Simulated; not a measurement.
# Li2O2Cu, CAM-B3LYP: a self-consistent calculation at fixed positions

Program: an electronic-structure code (development build), plane waves with its own PAW datasets. The cell matches entry 1540095 of the Crystallography Open Database, at 1.037 times its volume per atom.

## Input

Lengths are in Å, energies in eV and positions fractional. Keys for the starting density, mixing and convergence are left out.

```yaml
crystal:
  lattice:
    - [0.0, 2.875056, 0.0]
    - [3.676388, 0.0, 0.0]
    - [1.838194, 1.437528, -4.718716]
  atoms:
    - { symbol: Li, position: [0.7187, 0.7187, 0.5626] }
    - { symbol: Li, position: [0.2813, 0.2813, 0.4374] }
    - { symbol: O, position: [0.6427, 0.1427, 0.7146] }
    - { symbol: O, position: [0.3573, 0.8573, 0.2854] }
    - { symbol: Cu, position: [0.0, 0.0, 0.0], spin: 1.0 }
kpoints:
  mp_grid: { grid: [4, 3, 2], shift: [0, 0, 0] }
magnetization:
  spin_polarized: true
scf:
  occupations: { method: fermi_dirac, width: 0.0235 }
hamiltonian:
  pseudopotentials: { kind: paw }
  xc: cam_b3lyp
basis:
  ecutwfc: 420
```

## Result

The hybrid ran on the mesh above. Its free energy and density were then corrected to a 6×5×4 mesh, by adding the change that a BLYP run showed between the two meshes.

- Free energy: -8184.4759 eV per cell, -1636.8952 eV per atom (its zero depends on the PAW datasets)
- Valence electrons: 37
- k-points at the start of the run: 14
- Spin: collinear
- Total spin moment of the cell: about 1.0 μB

Electrons near each atom are the smooth valence density's integral over a sphere (radii in Å: Li 1.40, O 0.95, Cu 1.40). The spheres may overlap, only waves up to 11 Å⁻¹ are summed, and the values aren't ionic charges. The spin moments are the program's own, from other spheres that don't overlap.

| Atom | Electrons | Spin moment, μB |
|---|---|---|
| Li 1 | 3.87 | 0.00 |
| Li 2 | 3.87 | 0.00 |
| O 3 | 5.74 | 0.15 |
| O 4 | 5.74 | 0.15 |
| Cu 5 | 18.91 | 0.71 |

Long-wave Fourier components of the smooth valence density, as its integral over the cell times exp(-iG·r), in electrons:

| h k l | d, Å | Re | Im |
|---|---|---|---|
| 0 0 1 | 4.719 | 9.89 | 0.00 |
| 0 1 0 | 3.426 | 20.6 | 0.00 |
| 0 1 1 | 3.426 | 20.6 | 0.00 |
| 1 0 0 | 2.750 | 7.76 | 0.00 |
| 1 0 1 | 2.750 | 7.76 | 0.00 |
| 0 1 2 | 2.390 | 7.85 | 0.00 |
| 0 1 -1 | 2.390 | 7.85 | 0.00 |
| 0 0 2 | 2.359 | 8.42 | 0.00 |
| 1 1 1 | 2.265 | 8.58 | 0.00 |
| 1 -1 0 | 2.265 | 8.58 | 0.00 |
| 1 0 2 | 2.122 | 19.7 | 0.00 |
| 1 0 -1 | 2.122 | 19.7 | 0.00 |
| 1 1 0 | 2.042 | 10.2 | 0.00 |
| 1 1 2 | 2.042 | 10.2 | 0.00 |

This state isn't known to be the ground state.
